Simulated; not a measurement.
# PrRh3B, a composed functional: a self-consistent calculation at fixed positions

Program: an electronic-structure code (development build), plane waves with its own PAW datasets. The cell is a crystal's, with a point defect. It was generated, and needn't be a real material.

## Input

Lengths are in Å, energies in eV and positions fractional. Keys for the starting density, mixing and convergence are left out.

```yaml
crystal:
  lattice:
    - [4.39436, -0.020798, 0.015407]
    - [-0.020798, 4.184863, -0.181524]
    - [0.015407, -0.181524, 4.60811]
  atoms:
    - { symbol: Pr, position: [0.046408, 0.039828, 0.006617] }
    - { symbol: Rh, position: [0.983441, 0.442412, 0.516787] }
    - { symbol: Rh, position: [0.505141, 0.963162, 0.513316] }
    - { symbol: Rh, position: [0.481522, 0.475663, 0.037042] }
    - { symbol: B, position: [0.477428, 0.527815, 0.478767] }
kpoints:
  mp_grid: { grid: [4, 4, 4], shift: [0.5, 0.0, 0.5] }
magnetization:
  spin_polarized: false
scf:
  occupations: { method: gaussian, width: 0.1253 }
  lower_state_search: "off"
hamiltonian:
  pseudopotentials: { kind: paw }
  xc: { exchange: pbe, correlation: lyp }
basis:
  ecutwfc: 420
```

## Result

- Free energy: -26286.0107 eV per cell, -5257.2021 eV per atom (its zero depends on the PAW datasets)
- Energy extrapolated to zero smearing: -26285.9459 eV per cell
- Valence electrons: 67
- k-points at the start of the run: 32
- Spin: not polarised

Electrons near each atom are the smooth valence density's integral over a sphere (radii in Å: Pr 1.40, Rh 1.40, B 1.15). The spheres may overlap, only waves up to 11 Å⁻¹ are summed, and the values aren't ionic charges.

| Atom | Electrons |
|---|---|
| Pr 1 | 10.52 |
| Rh 2 | 16.28 |
| Rh 3 | 16.48 |
| Rh 4 | 16.34 |
| B 5 | 3.39 |

Long-wave Fourier components of the smooth valence density, as the integral over the cell of the density times exp(-iG·r), in electrons:

| h k l | d, Å | Re | Im |
|---|---|---|---|
| 0 0 1 | 4.596 | -7.49 | -1.25 |
| 1 0 0 | 4.394 | -7.51 | -2.49 |
| 0 1 0 | 4.174 | -6.71 | -5.34 |
| 0 1 -1 | 3.225 | -3.73 | -4.57 |
| 1 0 1 | 3.186 | -4.17 | -1.55 |
| 1 0 -1 | 3.166 | -3.05 | -7.14 |
| 1 -1 0 | 3.041 | -3.14 | 5.51 |
| 1 1 0 | 3.013 | -3.65 | -7.16 |
| 0 1 1 | 2.970 | -4.30 | 0.27 |
| 1 -1 1 | 2.615 | 30.2 | -10.0 |
| 1 1 -1 | 2.586 | 27.7 | 10.3 |
| 1 -1 -1 | 2.464 | 29.1 | -1.40 |
| 1 1 1 | 2.458 | 28.1 | 2.23 |
| 0 0 2 | 2.298 | 27.4 | -6.77 |

This state isn't known to be the ground state. Spin polarisation was switched off, and a magnetic state may lie much lower.
